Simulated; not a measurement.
# Ti2Sm2Ge2, PBE: a self-consistent calculation at fixed positions

Program: an electronic-structure code (development build), plane waves with its own PAW datasets. The cell matches entry 1521591 of the Crystallography Open Database, at 1.028 times its volume per atom.

## Input

Lengths are in Å, energies in eV and positions fractional. Keys for the starting density, mixing and convergence are left out.

```yaml
crystal:
  lattice:
    - [4.111972, 0.0, 0.0]
    - [0.0, 4.111972, 0.0]
    - [0.0, 0.0, 7.819305]
  atoms:
    - { symbol: Ti, position: [0.75, 0.25, 0.0] }
    - { symbol: Ti, position: [0.25, 0.75, 0.0] }
    - { symbol: Sm, position: [0.25, 0.25, 0.657] }
    - { symbol: Sm, position: [0.75, 0.75, 0.343] }
    - { symbol: Ge, position: [0.25, 0.25, 0.299] }
    - { symbol: Ge, position: [0.75, 0.75, 0.701] }
kpoints:
  mp_grid: { grid: [5, 5, 3], shift: [0.0, 0.0, 0.5] }
magnetization:
  spin_polarized: false
scf:
  occupations: { method: cold, width: 0.1836 }
  lower_state_search: "off"
hamiltonian:
  pseudopotentials: { kind: paw }
  xc: pbe
basis:
  ecutwfc: 420
```

## Result

- Free energy: -30070.9260 eV per cell, -5011.8210 eV per atom (its zero depends on the PAW datasets)
- Energy extrapolated to zero smearing: -30070.7938 eV per cell
- Valence electrons: 84
- k-points at the start of the run: 12
- Spin: not polarised

Electrons near each atom are the smooth valence density's integral over a sphere (radii in Å: Ti 1.40, Sm 1.40, Ge 1.40). The spheres may overlap, only waves up to 11 Å⁻¹ are summed, and the values aren't ionic charges.

| Atom | Electrons |
|---|---|
| Ti 1 | 10.71 |
| Ti 2 | 10.71 |
| Sm 3 | 13.77 |
| Sm 4 | 13.77 |
| Ge 5 | 13.08 |
| Ge 6 | 13.08 |

Long-wave Fourier components of the smooth valence density, as its integral over the cell times exp(-iG·r), in electrons:

| h k l | d, Å | Re | Im |
|---|---|---|---|
| 0 0 1 | 7.819 | -1.80 | 0.00 |
| 0 0 2 | 3.910 | -9.15 | 0.00 |
| 0 1 1 | 3.639 | -3.39 | 0.00 |
| 0 1 -1 | 3.639 | 3.39 | 0.00 |
| 1 0 1 | 3.639 | -3.39 | 0.00 |
| 1 0 -1 | 3.639 | 3.39 | 0.00 |
| 1 1 0 | 2.908 | -21.7 | 0.00 |
| 1 -1 0 | 2.908 | 21.7 | 0.00 |
| 0 1 2 | 2.833 | -4.04 | 0.00 |
| 0 1 -2 | 2.833 | 4.04 | 0.00 |
| 1 0 2 | 2.833 | -4.04 | 0.00 |
| 1 0 -2 | 2.833 | 4.04 | 0.00 |
| 1 1 1 | 2.725 | 27.4 | 0.00 |
| 1 1 -1 | 2.725 | 27.4 | 0.00 |

This state isn't known to be the ground state.
